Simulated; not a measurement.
# K4Ag2Sb2, PBE: a self-consistent calculation at fixed positions

Program: an electronic-structure code (development build), plane waves with its own PAW datasets. The cell is strained, with displaced atoms. It was generated, and needn't be a real material.

## Input

Lengths are in Å, energies in eV and positions fractional. Keys for the starting density, mixing and convergence are left out.

```yaml
crystal:
  lattice:
    - [5.102235, 4.42512, -0.069333]
    - [4.908887, -4.181627, 0.040543]
    - [0.017318, 0.083235, -6.418313]
  atoms:
    - { symbol: K, position: [0.686804, 0.966949, 0.754144] }
    - { symbol: K, position: [0.318252, 0.00905, 0.251295] }
    - { symbol: K, position: [0.969345, 0.679021, 0.240001] }
    - { symbol: K, position: [0.023661, 0.325026, 0.73808] }
    - { symbol: Ag, position: [0.513131, 0.488722, 0.015751] }
    - { symbol: Ag, position: [0.489962, 0.51712, 0.506494] }
    - { symbol: Sb, position: [0.229463, 0.748977, 0.761992] }
    - { symbol: Sb, position: [0.769904, 0.231201, 0.247112] }
kpoints:
  mp_grid: { grid: [3, 3, 3], shift: [0.0, 0.5, 0.0] }
magnetization:
  spin_polarized: false
scf:
  occupations: { method: fermi_dirac }
  lower_state_search: "off"
hamiltonian:
  pseudopotentials: { kind: paw }
  xc: pbe
basis:
  ecutwfc: 420
```

## Result

- Free energy: -34304.2578 eV per cell, -4288.0322 eV per atom (its zero depends on the PAW datasets)
- Energy extrapolated to zero smearing: -34304.2573 eV per cell
- Valence electrons: 104
- k-points at the start of the run: 14
- Spin: not polarised

Electrons near each atom are the smooth valence density's integral over a sphere (radii in Å: K 1.40, Ag 1.40, Sb 1.40). The spheres may overlap, only waves up to 11 Å⁻¹ are summed, and the values aren't ionic charges.

| Atom | Electrons |
|---|---|
| K 1 | 7.83 |
| K 2 | 7.83 |
| K 3 | 7.85 |
| K 4 | 7.85 |
| Ag 5 | 17.99 |
| Ag 6 | 18.00 |
| Sb 7 | 13.16 |
| Sb 8 | 13.14 |

Long-wave Fourier components of the smooth valence density, as the integral over the cell of the density times exp(-iG·r), in electrons:

| h k l | d, Å | Re | Im |
|---|---|---|---|
| 1 0 0 | 6.676 | -22.3 | 0.77 |
| 0 0 1 | 6.417 | 1.23 | -1.04 |
| 0 1 0 | 6.375 | -24.6 | 1.93 |
| 1 1 0 | 5.002 | 41.5 | 0.14 |
| 1 0 1 | 4.680 | 13.9 | 3.20 |
| 1 0 -1 | 4.574 | -13.5 | 0.78 |
| 0 1 -1 | 4.559 | 13.7 | -0.44 |
| 0 1 1 | 4.487 | -13.1 | -2.09 |
| 1 -1 0 | 4.299 | 0.55 | 1.84 |
| 1 1 1 | 3.954 | -1.17 | -0.05 |
| 1 1 -1 | 3.936 | 3.02 | 2.96 |
| 1 -1 1 | 3.614 | -19.7 | -5.59 |
| 1 -1 -1 | 3.530 | 17.6 | -4.76 |
| 2 0 0 | 3.338 | 11.1 | 0.09 |

This state isn't known to be the ground state.
